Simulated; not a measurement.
# Pt10Yb2, PBE: a self-consistent calculation at fixed positions

Program: an electronic-structure code (development build), plane waves with its own PAW datasets. The cell is a known structure type with other elements put in, at an estimated volume. It was generated, and needn't be a real material.

## Input

Lengths are in Å, energies in eV and positions fractional. Keys for the starting density, mixing and convergence are left out.

```yaml
crystal:
  lattice:
    - [5.25518898, 0.0, 0.0]
    - [-2.62759499, 4.55113068, 0.0]
    - [0.0, 0.0, 8.57874151]
  atoms:
    - { symbol: Pt, position: [0.5, 0.0, 0.25] }
    - { symbol: Pt, position: [0.5, 0.0, 0.75] }
    - { symbol: Pt, position: [0.5, 0.5, 0.25] }
    - { symbol: Pt, position: [0.5, 0.5, 0.75] }
    - { symbol: Pt, position: [0.0, 0.5, 0.25] }
    - { symbol: Pt, position: [0.0, 0.5, 0.75] }
    - { symbol: Yb, position: [0.0, 0.0, 0.0], spin: 3.86 }
    - { symbol: Yb, position: [0.0, 0.0, 0.5], spin: 3.86 }
    - { symbol: Pt, position: [0.3333, 0.6667, 0.0] }
    - { symbol: Pt, position: [0.3333, 0.6667, 0.5] }
    - { symbol: Pt, position: [0.6666, 0.3333, 0.0] }
    - { symbol: Pt, position: [0.6666, 0.3333, 0.5] }
kpoints:
  mp_grid: { grid: [4, 4, 2], shift: [0.0, 0.0, 0.0] }
magnetization:
  spin_polarized: true
scf:
  occupations: { method: cold, width: 0.0414 }
  lower_state_search: "off"
hamiltonian:
  pseudopotentials: { kind: paw }
  xc: pbe
basis:
  ecutwfc: 420
```

## Result

- Free energy: -152825.9811 eV per cell, -12735.4984 eV per atom (its zero depends on the PAW datasets)
- Valence electrons: 228
- Spin: collinear

Electrons near each atom are the smooth valence density's integral over a sphere (radii in Å: Pt 1.40, Yb 1.40). The spheres may overlap, only waves up to 11 Å⁻¹ are summed, and the values aren't ionic charges. The spin moments are the program's own, from other spheres that don't overlap.

| Atom | Electrons | Spin moment, μB |
|---|---|---|
| Pt 1 | 17.30 | 0.03 |
| Pt 2 | 17.30 | 0.03 |
| Pt 3 | 17.30 | 0.03 |
| Pt 4 | 17.30 | 0.03 |
| Pt 5 | 17.30 | 0.03 |
| Pt 6 | 17.30 | 0.03 |
| Yb 7 | 22.00 | 0.30 |
| Yb 8 | 22.00 | 0.30 |
| Pt 9 | 17.26 | 0.04 |
| Pt 10 | 17.26 | 0.04 |
| Pt 11 | 17.26 | 0.04 |
| Pt 12 | 17.26 | 0.04 |

Long-wave Fourier components of the smooth valence density, as the integral over the cell of the density times exp(-iG·r), in electrons:

| h k l | d, Å | Re | Im |
|---|---|---|---|
| 0 1 0 | 4.551 | -17.5 | 0.00 |
| 1 0 0 | 4.551 | -17.5 | -0.01 |
| 1 -1 0 | 4.551 | -17.5 | -0.01 |
| 0 0 2 | 4.289 | 11.3 | 0.00 |
| 0 1 2 | 3.122 | 33.5 | 0.00 |
| 0 1 -2 | 3.122 | 33.5 | 0.00 |
| 1 0 2 | 3.122 | 33.5 | -0.01 |
| 1 0 -2 | 3.122 | 33.5 | -0.01 |
| 1 -1 2 | 3.122 | 33.5 | -0.01 |
| 1 -1 -2 | 3.122 | 33.5 | -0.01 |
| 1 -2 0 | 2.628 | 48.6 | 0.01 |
| 1 1 0 | 2.628 | 48.6 | 0.01 |
| 2 -1 0 | 2.628 | 48.6 | 0.02 |
| 0 2 0 | 2.276 | 58.0 | 0.00 |

This state isn't known to be the ground state.
